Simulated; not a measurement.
# Mn2S4K4, a composed functional: a self-consistent calculation at fixed positions

Program: an electronic-structure code (development build), plane waves with its own PAW datasets. The cell is disordered. It was generated, and needn't be a real material.

## Input

Lengths are in Å, energies in eV and positions fractional. Keys for the starting density, mixing and convergence are left out.

```yaml
crystal:
  lattice:
    - [6.661406, 0.074328, 2.195335]
    - [-0.612386, 6.118061, 0.142337]
    - [-0.393944, 0.250503, 6.613373]
  atoms:
    - { symbol: Mn, position: [0.459441, 0.865617, 0.356526] }
    - { symbol: Mn, position: [0.319121, 0.211244, 0.155616] }
    - { symbol: S, position: [0.408863, 0.527643, 0.634239] }
    - { symbol: S, position: [0.068168, 0.455095, 0.662304] }
    - { symbol: S, position: [0.080121, 0.731379, 0.896904] }
    - { symbol: S, position: [0.246287, 0.662121, 0.15877] }
    - { symbol: K, position: [0.654507, 0.600553, 0.936641] }
    - { symbol: K, position: [0.827978, 0.603551, 0.384604] }
    - { symbol: K, position: [0.888965, 0.121492, 0.07496] }
    - { symbol: K, position: [0.591183, 0.113656, 0.703786] }
kpoints:
  mp_grid: { grid: [3, 3, 3], shift: [0.0, 0.0, 0.5] }
magnetization:
  spin_polarized: false
scf:
  occupations: { method: fermi_dirac }
  lower_state_search: "off"
hamiltonian:
  pseudopotentials: { kind: paw }
  xc:
    exchange: { pbe: { weight: 1.0, kappa: 0.491, mu: 0.2469 } }
    correlation: lda
basis:
  ecutwfc: 420
```

## Result

- Free energy: -17766.2322 eV per cell, -1776.6232 eV per atom (its zero depends on the PAW datasets)
- Energy extrapolated to zero smearing: -17765.8940 eV per cell
- Valence electrons: 90
- k-points at the start of the run: 14
- Spin: not polarised

Electrons near each atom are the smooth valence density's integral over a sphere (radii in Å: Mn 1.40, S 1.32, K 1.40). The spheres may overlap, only waves up to 11 Å⁻¹ are summed, and the values aren't ionic charges.

| Atom | Electrons |
|---|---|
| Mn 1 | 14.07 |
| Mn 2 | 13.93 |
| S 3 | 5.26 |
| S 4 | 5.22 |
| S 5 | 5.24 |
| S 6 | 5.23 |
| K 7 | 7.94 |
| K 8 | 7.93 |
| K 9 | 7.88 |
| K 10 | 7.88 |

Long-wave Fourier components of the smooth valence density, as its integral over the cell times exp(-iG·r), in electrons:

| h k l | d, Å | Re | Im |
|---|---|---|---|
| 1 0 0 | 6.748 | -15.6 | -6.36 |
| 0 0 1 | 6.383 | 5.82 | -13.5 |
| 0 1 0 | 6.107 | -1.53 | 4.56 |
| 1 0 1 | 5.399 | -2.33 | 3.27 |
| 1 -1 0 | 4.765 | -5.50 | 0.23 |
| 0 1 1 | 4.624 | 3.36 | -19.6 |
| 1 1 0 | 4.324 | -14.6 | -3.93 |
| 0 1 -1 | 4.228 | 0.15 | 0.47 |
| 1 0 -1 | 4.127 | 18.3 | -7.76 |
| 1 -1 1 | 4.049 | 13.4 | -7.68 |
| 1 1 1 | 4.041 | -4.00 | 15.9 |
| 1 -1 -1 | 3.623 | 15.1 | -0.88 |
| 2 0 0 | 3.374 | 3.15 | 11.4 |
| 2 0 1 | 3.371 | 13.2 | 4.66 |

This state isn't known to be the ground state.
